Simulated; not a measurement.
# Pb3Yb, PBE: a self-consistent calculation at fixed positions

Program: an electronic-structure code (development build), plane waves with its own PAW datasets. The cell is a known structure type with other elements put in, then strained and with its atoms displaced. It was generated, and needn't be a real material.

## Input

Lengths are in Å, energies in eV and positions fractional. Keys for the starting density, mixing and convergence are left out.

```yaml
crystal:
  lattice:
    - [4.790162, -0.030562, 0.025378]
    - [-0.030562, 4.831935, -0.038884]
    - [0.025378, -0.038884, 4.790858]
  atoms:
    - { symbol: Pb, position: [0.984399, 0.480409, 0.47699] }
    - { symbol: Pb, position: [0.497234, 0.972772, 0.475506] }
    - { symbol: Pb, position: [0.485233, 0.491973, 0.027588] }
    - { symbol: Yb, position: [0.034871, 0.008094, 0.005433] }
kpoints:
  mp_grid: { grid: [4, 4, 4], shift: [0.0, 0.0, 0.0] }
magnetization:
  spin_polarized: false
scf:
  occupations: { method: fermi_dirac }
  lower_state_search: "off"
hamiltonian:
  pseudopotentials: { kind: paw }
  xc: pbe
basis:
  ecutwfc: 420
```

## Result

- Free energy: -49515.1431 eV per cell, -12378.7858 eV per atom (its zero depends on the PAW datasets)
- Energy extrapolated to zero smearing: -49515.0941 eV per cell
- Valence electrons: 66
- k-points at the start of the run: 36
- Spin: not polarised

Electrons near each atom are the smooth valence density's integral over a sphere (radii in Å: Pb 1.40, Yb 1.40). The spheres may overlap, only waves up to 11 Å⁻¹ are summed, and the values aren't ionic charges.

| Atom | Electrons |
|---|---|
| Pb 1 | 12.08 |
| Pb 2 | 12.08 |
| Pb 3 | 12.10 |
| Yb 4 | 22.05 |

Long-wave Fourier components of the smooth valence density, as its integral over the cell times exp(-iG·r), in electrons:

| h k l | d, Å | Re | Im |
|---|---|---|---|
| 0 1 0 | 4.831 | 9.42 | -1.07 |
| 0 0 1 | 4.790 | 9.56 | -5.70 |
| 1 0 0 | 4.790 | 9.02 | -4.52 |
| 0 1 -1 | 3.429 | 9.32 | -2.50 |
| 1 -1 0 | 3.423 | 8.96 | -1.09 |
| 1 0 1 | 3.405 | 8.67 | -4.36 |
| 1 1 0 | 3.380 | 8.71 | -6.92 |
| 0 1 1 | 3.375 | 9.21 | -0.96 |
| 1 0 -1 | 3.369 | 9.01 | -6.16 |
| 1 -1 1 | 2.810 | 36.2 | -3.26 |
| 1 1 -1 | 2.767 | 35.3 | -0.77 |
| 1 -1 -1 | 2.760 | 35.3 | -3.83 |
| 1 1 1 | 2.757 | 34.4 | -0.18 |
| 0 2 0 | 2.416 | 30.8 | 2.47 |

This state isn't known to be the ground state.
